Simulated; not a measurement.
# Si2Se4, a composed functional: a self-consistent calculation at fixed positions

Program: an electronic-structure code (development build), plane waves with its own PAW datasets. The cell is a known structure type with other elements put in, at an estimated volume. It was generated, and needn't be a real material.

## Input

Lengths are in Å, energies in eV and positions fractional. Keys for the starting density, mixing and convergence are left out.

```yaml
crystal:
  lattice:
    - [0.0, 5.427958, 0.0]
    - [5.427958, 0.0, 0.0]
    - [2.713979, 2.713979, -4.897118]
  atoms:
    - { symbol: Si, position: [0.5, 0.5, 0.0] }
    - { symbol: Se, position: [0.3882, 0.8944, 0.7436] }
    - { symbol: Se, position: [0.1056, 0.1318, 0.2564] }
    - { symbol: Se, position: [0.8682, 0.362, 0.7436] }
    - { symbol: Se, position: [0.638, 0.6118, 0.2564] }
    - { symbol: Si, position: [0.25, 0.75, 0.5] }
kpoints:
  mp_grid: { grid: [2, 2, 2], shift: [0, 0, 0] }
magnetization:
  spin_polarized: false
scf:
  occupations: { method: fermi_dirac }
hamiltonian:
  pseudopotentials: { kind: paw }
  xc:
    exchange: pbe
    correlation: pbe
    exx: { coeff: 0.498, omega: 0.16 }
basis:
  ecutwfc: 420
```

## Result

The hybrid ran on the mesh above. Its free energy and density were then corrected to a 4×4×4 mesh, by adding the change that a PBE run showed between the two meshes.

- Free energy: -23164.6385 eV per cell, -3860.7731 eV per atom (its zero depends on the PAW datasets)
- Valence electrons: 72
- k-points at the start of the run: 4
- Spin: not polarised

Electrons near each atom are the smooth valence density's integral over a sphere (radii in Å: Si 1.40, Se 1.40). The spheres may overlap, only waves up to 11 Å⁻¹ are summed, and the values aren't ionic charges.

| Atom | Electrons |
|---|---|
| Si 1 | 3.53 |
| Se 2 | 15.13 |
| Se 3 | 15.13 |
| Se 4 | 15.13 |
| Se 5 | 15.13 |
| Si 6 | 3.41 |

Long-wave Fourier components of the smooth valence density, as its integral over the cell times exp(-iG·r), in electrons:

| h k l | d, Å | Re | Im |
|---|---|---|---|
| 0 0 1 | 4.897 | -2.16 | 0.00 |
| 0 1 0 | 4.748 | -1.46 | -1.01 |
| 0 1 1 | 4.748 | -1.46 | 1.01 |
| 1 0 0 | 4.748 | -1.46 | 1.01 |
| 1 0 1 | 4.748 | -1.46 | -1.01 |
| 1 1 1 | 3.838 | -0.26 | 0.00 |
| 1 -1 0 | 3.838 | -0.26 | 0.00 |
| 1 1 0 | 3.021 | 2.05 | -43.4 |
| 1 1 2 | 3.021 | 2.05 | 43.4 |
| 1 -1 1 | 3.021 | 2.05 | -43.4 |
| 1 -1 -1 | 3.021 | 2.05 | 43.4 |
| 0 1 2 | 2.798 | -1.17 | 2.83 |
| 0 1 -1 | 2.798 | -1.17 | -2.83 |
| 1 0 2 | 2.798 | -1.17 | -2.83 |

This state isn't known to be the ground state.
